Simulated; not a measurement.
# B2Ir3Hf, a composed functional: a self-consistent calculation at fixed positions

Program: an electronic-structure code (development build), plane waves with its own PAW datasets. The cell is a known structure type with other elements put in, then strained and with its atoms displaced. It was generated, and needn't be a real material.

## Input

Lengths are in Å, energies in eV and positions fractional. Keys for the starting density, mixing and convergence are left out.

```yaml
crystal:
  lattice:
    - [2.579511, 4.289772, -0.085928]
    - [-2.602297, 4.302927, -0.042023]
    - [-0.02754, -0.046338, 3.21221]
  atoms:
    - { symbol: B, position: [0.347993, 0.362682, 0.032763] }
    - { symbol: B, position: [0.654597, 0.686134, 0.046325] }
    - { symbol: Ir, position: [0.524755, 0.484314, 0.481265] }
    - { symbol: Ir, position: [0.507185, 0.979922, 0.55487] }
    - { symbol: Ir, position: [0.006106, 0.467143, 0.502099] }
    - { symbol: Hf, position: [0.001711, 0.968063, 0.971915] }
kpoints:
  mp_grid: { grid: [4, 4, 6], shift: [0.5, 0.5, 0.5] }
magnetization:
  spin_polarized: false
scf:
  occupations: { method: fermi_dirac }
  lower_state_search: "off"
hamiltonian:
  pseudopotentials: { kind: paw }
  xc: { exchange: r2scan, correlation: pbe }
basis:
  ecutwfc: 500
```

## Result

- Free energy: -51885.8660 eV per cell, -8647.6443 eV per atom (its zero depends on the PAW datasets)
- Energy extrapolated to zero smearing: -51885.8251 eV per cell
- Valence electrons: 83
- k-points at the start of the run: 48
- Spin: not polarised

Electrons near each atom are the smooth valence density's integral over a sphere (radii in Å: B 1.15, Ir 1.40, Hf 1.40). The spheres may overlap, only waves up to 11 Å⁻¹ are summed, and the values aren't ionic charges.

| Atom | Electrons |
|---|---|
| B 1 | 3.47 |
| B 2 | 3.60 |
| Ir 3 | 17.09 |
| Ir 4 | 16.79 |
| Ir 5 | 16.73 |
| Hf 6 | 23.96 |

Long-wave Fourier components of the smooth valence density, as its integral over the cell times exp(-iG·r), in electrons:

| h k l | d, Å | Re | Im |
|---|---|---|---|
| 0 1 0 | 4.448 | 5.65 | 2.23 |
| 1 0 0 | 4.426 | 5.77 | 1.93 |
| 1 1 0 | 4.295 | 6.18 | 0.25 |
| 0 0 1 | 3.211 | -10.4 | 4.89 |
| 1 0 -1 | 2.636 | 22.1 | -2.87 |
| 1 1 -1 | 2.609 | 22.6 | 6.75 |
| 0 1 -1 | 2.604 | 23.7 | -2.06 |
| 0 1 1 | 2.603 | 21.9 | 11.7 |
| 1 -1 0 | 2.591 | 8.85 | -1.48 |
| 1 0 1 | 2.563 | 21.8 | -0.18 |
| 1 1 1 | 2.536 | 21.3 | 4.44 |
| 1 2 0 | 2.512 | 7.21 | 6.02 |
| 2 1 0 | 2.500 | 8.75 | 3.30 |
| 0 2 0 | 2.224 | 31.5 | 11.3 |

This state isn't known to be the ground state.
